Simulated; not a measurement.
# YKS2, r2SCAN: a self-consistent calculation at fixed positions

Program: an electronic-structure code (development build), plane waves with its own PAW datasets. The cell is strained, with displaced atoms. It was generated, and needn't be a real material.

## Input

Lengths are in Å, energies in eV and positions fractional. Keys for the starting density, mixing and convergence are left out.

```yaml
crystal:
  lattice:
    - [4.071434, -0.101444, -0.090607]
    - [-2.12357, 3.512557, 0.129294]
    - [-0.105781, -2.131971, 7.511479]
  atoms:
    - { symbol: "Y", position: [0.50841, 0.979613, 0.501001] }
    - { symbol: K, position: [0.913099, 0.94249, 0.992548] }
    - { symbol: S, position: [0.255948, 0.481171, 0.708901] }
    - { symbol: S, position: [0.740957, 0.503181, 0.288123] }
kpoints:
  mp_grid: { grid: [5, 5, 3], shift: [0.5, 0.5, 0.5] }
magnetization:
  spin_polarized: false
scf:
  occupations: { method: fermi_dirac, width: 0.011 }
  lower_state_search: "off"
hamiltonian:
  pseudopotentials: { kind: paw }
  xc: r2scan
basis:
  ecutwfc: 500
```

## Result

- Free energy: -7222.3063 eV per cell, -1805.5766 eV per atom (its zero depends on the PAW datasets)
- Energy extrapolated to zero smearing: -7222.3063 eV per cell
- Valence electrons: 32
- k-points at the start of the run: 38
- Spin: not polarised

Electrons near each atom are the smooth valence density's integral over a sphere (radii in Å: Y 1.40, K 1.40, S 1.32). The spheres may overlap, only waves up to 11 Å⁻¹ are summed, and the values aren't ionic charges.

| Atom | Electrons |
|---|---|
| Y 1 | 8.73 |
| K 2 | 7.86 |
| S 3 | 5.41 |
| S 4 | 5.37 |

Long-wave Fourier components of the smooth valence density, as the integral over the cell of the density times exp(-iG·r), in electrons:

| h k l | d, Å | Re | Im |
|---|---|---|---|
| 0 0 1 | 7.556 | -4.13 | 0.39 |
| 0 0 2 | 3.778 | 5.87 | 0.36 |
| 1 -1 0 | 3.571 | 0.46 | 2.16 |
| 0 1 -1 | 3.393 | 0.72 | 1.00 |
| 1 0 0 | 3.386 | -1.37 | 3.21 |
| 1 -1 1 | 3.356 | 4.75 | 0.37 |
| 0 1 0 | 3.349 | 4.54 | 2.40 |
| 1 0 -1 | 3.296 | 4.55 | 2.35 |
| 1 -1 -1 | 3.114 | 15.9 | -0.48 |
| 1 0 1 | 2.919 | 14.2 | 2.54 |
| 0 1 -2 | 2.892 | 14.2 | 2.11 |
| 0 1 1 | 2.811 | 1.07 | 1.37 |
| 1 0 -2 | 2.753 | 1.85 | 2.22 |
| 1 -1 2 | 2.730 | 1.58 | 2.13 |

This state isn't known to be the ground state.
